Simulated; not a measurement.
# I4Se4C2, PBE: a self-consistent calculation at fixed positions

Program: an electronic-structure code (development build), plane waves with its own PAW datasets. The cell is a known structure type with other elements put in, at an estimated volume. It was generated, and needn't be a real material.

## Input

Lengths are in Å, energies in eV and positions fractional. Keys for the starting density, mixing and convergence are left out.

```yaml
crystal:
  lattice:
    - [0.0, 0.0, 6.347403]
    - [7.266457, 0.0, 0.0]
    - [3.633229, 6.35005, -3.173702]
  atoms:
    - { symbol: I, position: [0.84922, 0.29914, 0.69844] }
    - { symbol: I, position: [0.15078, 0.70086, 0.30156] }
    - { symbol: I, position: [0.65078, 0.99758, 0.30156] }
    - { symbol: I, position: [0.34922, 0.00242, 0.69844] }
    - { symbol: Se, position: [0.59013, 0.58214, 0.18026] }
    - { symbol: Se, position: [0.40987, 0.41786, 0.81974] }
    - { symbol: Se, position: [0.90987, 0.7624, 0.81974] }
    - { symbol: Se, position: [0.09013, 0.2376, 0.18026] }
    - { symbol: C, position: [0.25, 0.5, 0.0] }
    - { symbol: C, position: [0.75, 0.5, 0.0] }
kpoints:
  mp_grid: { grid: [3, 3, 3], shift: [0.0, 0.0, 0.5] }
magnetization:
  spin_polarized: false
scf:
  occupations: { method: fermi_dirac, width: 0.1113 }
  lower_state_search: "off"
hamiltonian:
  pseudopotentials: { kind: paw }
  xc: pbe
basis:
  ecutwfc: 420
```

## Result

- Free energy: -52420.9172 eV per cell, -5242.0917 eV per atom (its zero depends on the PAW datasets)
- Energy extrapolated to zero smearing: -52420.7987 eV per cell
- Valence electrons: 140
- k-points at the start of the run: 8
- Spin: not polarised

Electrons near each atom are the smooth valence density's integral over a sphere (radii in Å: I 1.40, Se 1.40, C 1.06). The spheres may overlap, only waves up to 11 Å⁻¹ are summed, and the values aren't ionic charges.

| Atom | Electrons |
|---|---|
| I 1 | 14.94 |
| I 2 | 14.94 |
| I 3 | 14.94 |
| I 4 | 14.94 |
| Se 5 | 14.60 |
| Se 6 | 14.60 |
| Se 7 | 14.60 |
| Se 8 | 14.60 |
| C 9 | 3.25 |
| C 10 | 3.25 |

Long-wave Fourier components of the smooth valence density, as its integral over the cell times exp(-iG·r), in electrons:

| h k l | d, Å | Re | Im |
|---|---|---|---|
| 0 0 1 | 6.350 | 12.4 | 0.00 |
| 0 1 0 | 6.307 | -8.97 | 0.00 |
| 0 1 1 | 6.307 | -8.97 | 0.00 |
| 1 1 1 | 3.819 | -2.47 | 0.00 |
| 1 1 -1 | 3.819 | 2.47 | 0.00 |
| 1 -1 0 | 3.819 | 2.47 | 0.00 |
| 1 -1 -2 | 3.819 | -2.47 | 0.00 |
| 0 1 -1 | 3.658 | -29.0 | 0.00 |
| 0 1 2 | 3.658 | -29.0 | 0.00 |
| 0 2 1 | 3.633 | -34.9 | 0.00 |
| 0 0 2 | 3.175 | -57.5 | 0.00 |
| 2 0 -1 | 3.174 | 82.1 | 0.00 |
| 0 2 0 | 3.154 | -2.03 | 0.00 |
| 0 2 2 | 3.154 | -2.03 | 0.00 |

This state isn't known to be the ground state.
